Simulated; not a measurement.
# Ge6ZrCo6, a composed functional: a self-consistent calculation at fixed positions

Program: an electronic-structure code (development build), plane waves with its own PAW datasets. The cell is disordered. It was generated, and needn't be a real material.

## Input

Lengths are in Å, energies in eV and positions fractional. Keys for the starting density, mixing and convergence are left out.

```yaml
crystal:
  lattice:
    - [5.169736, 0.78783, 0.445839]
    - [-0.243533, 5.930786, -0.571053]
    - [0.536017, 0.487372, 5.950972]
  atoms:
    - { symbol: Ge, position: [0.510926, 0.915925, 0.19315] }
    - { symbol: Ge, position: [0.686584, 0.716683, 0.848111] }
    - { symbol: Ge, position: [0.608178, 0.281008, 0.278042] }
    - { symbol: Ge, position: [0.274331, 0.033489, 0.912983] }
    - { symbol: Zr, position: [0.10157, 0.992625, 0.520717] }
    - { symbol: Co, position: [0.012541, 0.371007, 0.061985] }
    - { symbol: Co, position: [0.764535, 0.107374, 0.90953] }
    - { symbol: Co, position: [0.484867, 0.641095, 0.483965] }
    - { symbol: Co, position: [0.942864, 0.761944, 0.187284] }
    - { symbol: Co, position: [0.002915, 0.443081, 0.629722] }
    - { symbol: Co, position: [0.589775, 0.015123, 0.57121] }
    - { symbol: Ge, position: [0.368984, 0.568412, 0.120578] }
    - { symbol: Ge, position: [0.462738, 0.368858, 0.770791] }
kpoints:
  mp_grid: { grid: [4, 3, 3], shift: [0.0, 0.5, 0.0] }
magnetization:
  spin_polarized: false
scf:
  occupations: { method: cold, width: 0.0504 }
  lower_state_search: "off"
hamiltonian:
  pseudopotentials: { kind: paw }
  xc: { exchange: { b88: 0.83, pbe: 0.17 }, correlation: pbe }
basis:
  ecutwfc: 420
```

## Result

- Free energy: -60805.0464 eV per cell, -4677.3113 eV per atom (its zero depends on the PAW datasets)
- Energy extrapolated to zero smearing: -60805.0482 eV per cell
- Valence electrons: 198
- k-points at the start of the run: 19
- Spin: not polarised

Electrons near each atom are the smooth valence density's integral over a sphere (radii in Å: Ge 1.40, Zr 1.40, Co 1.39). The spheres may overlap, only waves up to 11 Å⁻¹ are summed, and the values aren't ionic charges.

| Atom | Electrons |
|---|---|
| Ge 1 | 13.91 |
| Ge 2 | 13.48 |
| Ge 3 | 13.37 |
| Ge 4 | 13.41 |
| Zr 5 | 10.18 |
| Co 6 | 16.87 |
| Co 7 | 17.18 |
| Co 8 | 16.94 |
| Co 9 | 16.70 |
| Co 10 | 16.37 |
| Co 11 | 17.26 |
| Ge 12 | 13.64 |
| Ge 13 | 13.44 |

Long-wave Fourier components of the smooth valence density, as its integral over the cell times exp(-iG·r), in electrons:

| h k l | d, Å | Re | Im |
|---|---|---|---|
| 0 1 0 | 5.929 | 1.51 | -0.19 |
| 0 0 1 | 5.888 | 14.3 | 2.38 |
| 1 0 0 | 5.129 | -22.5 | 16.2 |
| 1 0 1 | 4.286 | 11.1 | 0.97 |
| 0 1 -1 | 4.258 | -16.3 | -11.5 |
| 0 1 1 | 4.102 | 19.1 | -4.44 |
| 1 1 0 | 4.100 | -11.7 | 3.33 |
| 1 -1 0 | 3.690 | -13.0 | 20.1 |
| 1 1 1 | 3.579 | 3.65 | -8.01 |
| 1 0 -1 | 3.552 | 19.1 | 1.90 |
| 1 -1 1 | 3.376 | -2.57 | 8.33 |
| 1 1 -1 | 3.185 | -12.3 | 14.0 |
| 0 2 0 | 2.964 | 16.1 | 2.63 |
| 0 0 2 | 2.944 | 6.55 | -20.1 |

This state isn't known to be the ground state.
